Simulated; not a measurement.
# MnK2Cl6, r2SCAN +U: a self-consistent calculation at fixed positions

Program: an electronic-structure code (development build), plane waves with its own PAW datasets. The cell is a known structure type with other elements put in, at an estimated volume. It was generated, and needn't be a real material.

## Input

Lengths are in Å, energies in eV and positions fractional. Keys for the starting density, mixing and convergence are left out.

```yaml
crystal:
  lattice:
    - [0.0, 4.9365348, 4.9365348]
    - [4.9365348, 0.0, 4.9365348]
    - [4.9365348, 4.9365348, 0.0]
  atoms:
    - { symbol: Mn, position: [0.0, 0.0, 0.0], spin: 3.0 }
    - { symbol: K, position: [0.25, 0.25, 0.25] }
    - { symbol: K, position: [0.75, 0.75, 0.75] }
    - { symbol: Cl, position: [0.76723859, 0.23276141, 0.23276141] }
    - { symbol: Cl, position: [0.23276141, 0.76723859, 0.76723859] }
    - { symbol: Cl, position: [0.23276141, 0.76723859, 0.23276141] }
    - { symbol: Cl, position: [0.76723859, 0.23276141, 0.76723859] }
    - { symbol: Cl, position: [0.23276141, 0.23276141, 0.76723859] }
    - { symbol: Cl, position: [0.76723859, 0.76723859, 0.23276141] }
kpoints:
  mp_grid: { grid: [3, 3, 3], shift: [0.0, 0.0, 0.0] }
magnetization:
  spin_polarized: true
scf:
  occupations: { method: fermi_dirac }
hamiltonian:
  pseudopotentials: { kind: paw }
  xc: r2scan
  hubbard:
    projectors: all-electron-ortho-atomic
    sites: [{ species: Mn, l: d, u_eff: 6.4 }]
basis:
  ecutwfc: 500
```

## Result

- Free energy: -13502.2338 eV per cell, -1500.2482 eV per atom (its zero depends on the PAW datasets)
- Energy extrapolated to zero smearing: -13502.2177 eV per cell
- Valence electrons: 75
- k-points at the start of the run: 4
- Spin: collinear
- Total spin moment of the cell: about 3.0 μB

Electrons near each atom are the smooth valence density's integral over a sphere (radii in Å: Mn 1.40, K 1.40, Cl 1.28). The spheres may overlap, only waves up to 11 Å⁻¹ are summed, and the values aren't ionic charges. The spin moments are the program's own, from other spheres that don't overlap.

| Atom | Electrons | Spin moment, μB |
|---|---|---|
| Mn 1 | 14.51 | 3.84 |
| K 2 | 7.79 | 0.00 |
| K 3 | 7.79 | 0.00 |
| Cl 4 | 6.22 | -0.15 |
| Cl 5 | 6.22 | -0.15 |
| Cl 6 | 6.22 | -0.15 |
| Cl 7 | 6.22 | -0.15 |
| Cl 8 | 6.22 | -0.15 |
| Cl 9 | 6.22 | -0.15 |

Eigenvalues of the Hubbard occupation matrices (spin up; spin down):

- Mn 1 3d: 0.81 0.81 1.00 1.00 1.00; 0.04 0.04 0.04 0.18 0.18

Long-wave Fourier components of the smooth valence density, as its integral over the cell times exp(-iG·r), in electrons:

| h k l | d, Å | Re | Im |
|---|---|---|---|
| 0 0 1 | 5.700 | 16.9 | 0.00 |
| 0 1 0 | 5.700 | 16.9 | 0.00 |
| 1 0 0 | 5.700 | 16.9 | 0.00 |
| 1 1 1 | 5.700 | 16.9 | 0.00 |
| 0 1 1 | 4.936 | 9.95 | 0.00 |
| 1 0 1 | 4.936 | 9.95 | 0.00 |
| 1 1 0 | 4.936 | 9.95 | 0.00 |
| 0 1 -1 | 3.491 | 14.2 | 0.00 |
| 1 0 -1 | 3.491 | 14.2 | 0.00 |
| 1 1 2 | 3.491 | 14.2 | 0.00 |
| 1 -1 0 | 3.491 | 14.2 | 0.00 |
| 1 2 1 | 3.491 | 14.2 | 0.00 |
| 2 1 1 | 3.491 | 14.2 | 0.00 |
| 0 1 2 | 2.977 | 9.38 | 0.00 |

This state isn't known to be the ground state.
